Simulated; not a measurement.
# Cu2CeSb2, r2SCAN: a self-consistent calculation at fixed positions

Program: an electronic-structure code (development build), plane waves with its own PAW datasets. The cell is a known structure type with other elements put in, then strained and with its atoms displaced. It was generated, and needn't be a real material.

## Input

Lengths are in Å, energies in eV and positions fractional. Keys for the starting density, mixing and convergence are left out.

```yaml
crystal:
  lattice:
    - [0.060248, 4.326667, 0.006431]
    - [4.339464, 0.060248, 0.001912]
    - [2.197382, 2.185138, -5.734761]
  atoms:
    - { symbol: Cu, position: [0.355506, 0.36748, 0.208452] }
    - { symbol: Cu, position: [0.571556, 0.659902, 0.749128] }
    - { symbol: Ce, position: [0.04733, 0.016105, 0.967643] }
    - { symbol: Sb, position: [0.72666, 0.296002, 0.443363] }
    - { symbol: Sb, position: [0.266299, 0.810256, 0.505803] }
kpoints:
  mp_grid: { grid: [5, 5, 3], shift: [0.0, 0.0, 0.0] }
magnetization:
  spin_polarized: true
scf:
  occupations: { method: fermi_dirac, width: 0.0215 }
hamiltonian:
  pseudopotentials: { kind: paw }
  xc: r2scan
basis:
  ecutwfc: 500
```

## Result

- Free energy: -32850.8268 eV per cell, -6570.1654 eV per atom (its zero depends on the PAW datasets)
- Energy extrapolated to zero smearing: -32850.8250 eV per cell
- Valence electrons: 80
- k-points at the start of the run: 38
- Spin: collinear
- Total spin moment of the cell: about 1.2 μB

Electrons near each atom are the smooth valence density's integral over a sphere (radii in Å: Cu 1.40, Ce 1.40, Sb 1.40). The spheres may overlap, only waves up to 11 Å⁻¹ are summed, and the values aren't ionic charges. The spin moments are the program's own, from other spheres that don't overlap.

| Atom | Electrons | Spin moment, μB |
|---|---|---|
| Cu 1 | 18.78 | 0.00 |
| Cu 2 | 18.79 | 0.00 |
| Ce 3 | 9.29 | 1.09 |
| Sb 4 | 13.31 | 0.00 |
| Sb 5 | 13.40 | 0.00 |

Long-wave Fourier components of the smooth valence density, as its integral over the cell times exp(-iG·r), in electrons:

| h k l | d, Å | Re | Im |
|---|---|---|---|
| 0 0 1 | 5.739 | -11.3 | -1.55 |
| 0 1 0 | 4.059 | -12.1 | 0.72 |
| 0 1 1 | 4.057 | -26.6 | 0.28 |
| 1 0 0 | 4.051 | -21.0 | -7.87 |
| 1 0 1 | 4.044 | -8.56 | -7.77 |
| 1 1 1 | 3.107 | 16.0 | 9.71 |
| 1 -1 0 | 3.021 | 14.8 | 1.67 |
| 0 1 -1 | 2.871 | 26.2 | -6.93 |
| 1 0 -1 | 2.870 | 17.3 | -0.43 |
| 0 0 2 | 2.869 | -7.78 | -0.63 |
| 0 1 2 | 2.868 | 22.0 | 3.13 |
| 1 0 2 | 2.862 | 11.2 | 5.72 |
| 1 1 0 | 2.735 | 18.3 | -6.58 |
| 1 1 2 | 2.729 | 24.8 | 3.25 |

This state isn't known to be the ground state. An open f shell has many self-consistent states, and a run often ends in a higher one.
